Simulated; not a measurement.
# TiCl6, a composed functional: a self-consistent calculation at fixed positions

Program: an electronic-structure code (development build), plane waves with its own PAW datasets. The cell is a known structure type with other elements put in, at an estimated volume. It was generated, and needn't be a real material.

## Input

Lengths are in Å, energies in eV and positions fractional. Keys for the starting density, mixing and convergence are left out.

```yaml
crystal:
  lattice:
    - [3.073288, -5.323089, 0.0]
    - [-3.073288, 1.77436, 5.613496]
    - [-3.073288, -5.323089, 0.0]
  atoms:
    - { symbol: Ti, position: [0.0, 0.0, 0.0] }
    - { symbol: Cl, position: [0.16, 0.24, 0.625] }
    - { symbol: Cl, position: [0.865, 0.24, 0.215] }
    - { symbol: Cl, position: [0.455, 0.24, 0.92] }
    - { symbol: Cl, position: [0.84, 0.76, 0.375] }
    - { symbol: Cl, position: [0.135, 0.76, 0.785] }
    - { symbol: Cl, position: [0.545, 0.76, 0.08] }
kpoints:
  mp_grid: { grid: [4, 3, 4], shift: [0.0, 0.5, 0.0] }
magnetization:
  spin_polarized: false
scf:
  occupations: { method: fermi_dirac, width: 0.0277 }
  lower_state_search: "off"
hamiltonian:
  pseudopotentials: { kind: paw }
  xc: { exchange: { rpw86: 0.7, pbe: 0.3 }, correlation: pbe }
total_charge: 1
basis:
  ecutwfc: 420
```

## Result

- Free energy: -9063.2723 eV per cell, -1294.7532 eV per atom (its zero depends on the PAW datasets)
- Energy extrapolated to zero smearing: -9063.2415 eV per cell
- Valence electrons: 53
- k-points at the start of the run: 26
- Spin: not polarised

Electrons near each atom are the smooth valence density's integral over a sphere (radii in Å: Ti 1.40, Cl 1.28). The spheres may overlap, only waves up to 11 Å⁻¹ are summed, and the values aren't ionic charges.

| Atom | Electrons |
|---|---|
| Ti 1 | 11.45 |
| Cl 2 | 6.02 |
| Cl 3 | 6.02 |
| Cl 4 | 6.02 |
| Cl 5 | 6.02 |
| Cl 6 | 6.02 |
| Cl 7 | 6.02 |

Long-wave Fourier components of the smooth valence density, as its integral over the cell times exp(-iG·r), in electrons:

| h k l | d, Å | Re | Im |
|---|---|---|---|
| 0 1 0 | 5.614 | 12.1 | 0.00 |
| 0 0 1 | 5.076 | 13.8 | 0.00 |
| 1 -1 0 | 5.076 | 13.8 | 0.00 |
| 1 0 1 | 5.076 | 13.8 | 0.00 |
| 1 0 0 | 4.499 | 11.5 | 0.00 |
| 0 1 1 | 4.499 | 11.5 | 0.00 |
| 1 -1 1 | 4.499 | 11.5 | 0.00 |
| 0 1 -1 | 3.302 | 6.22 | 0.00 |
| 1 1 1 | 3.302 | 6.22 | 0.00 |
| 1 -2 0 | 3.302 | 6.22 | 0.00 |
| 1 0 2 | 3.073 | -2.52 | 0.00 |
| 1 -1 -1 | 3.073 | -2.52 | 0.00 |
| 2 -1 1 | 3.073 | -2.52 | 0.00 |
| 0 2 1 | 2.846 | 4.54 | 0.00 |

This state isn't known to be the ground state.
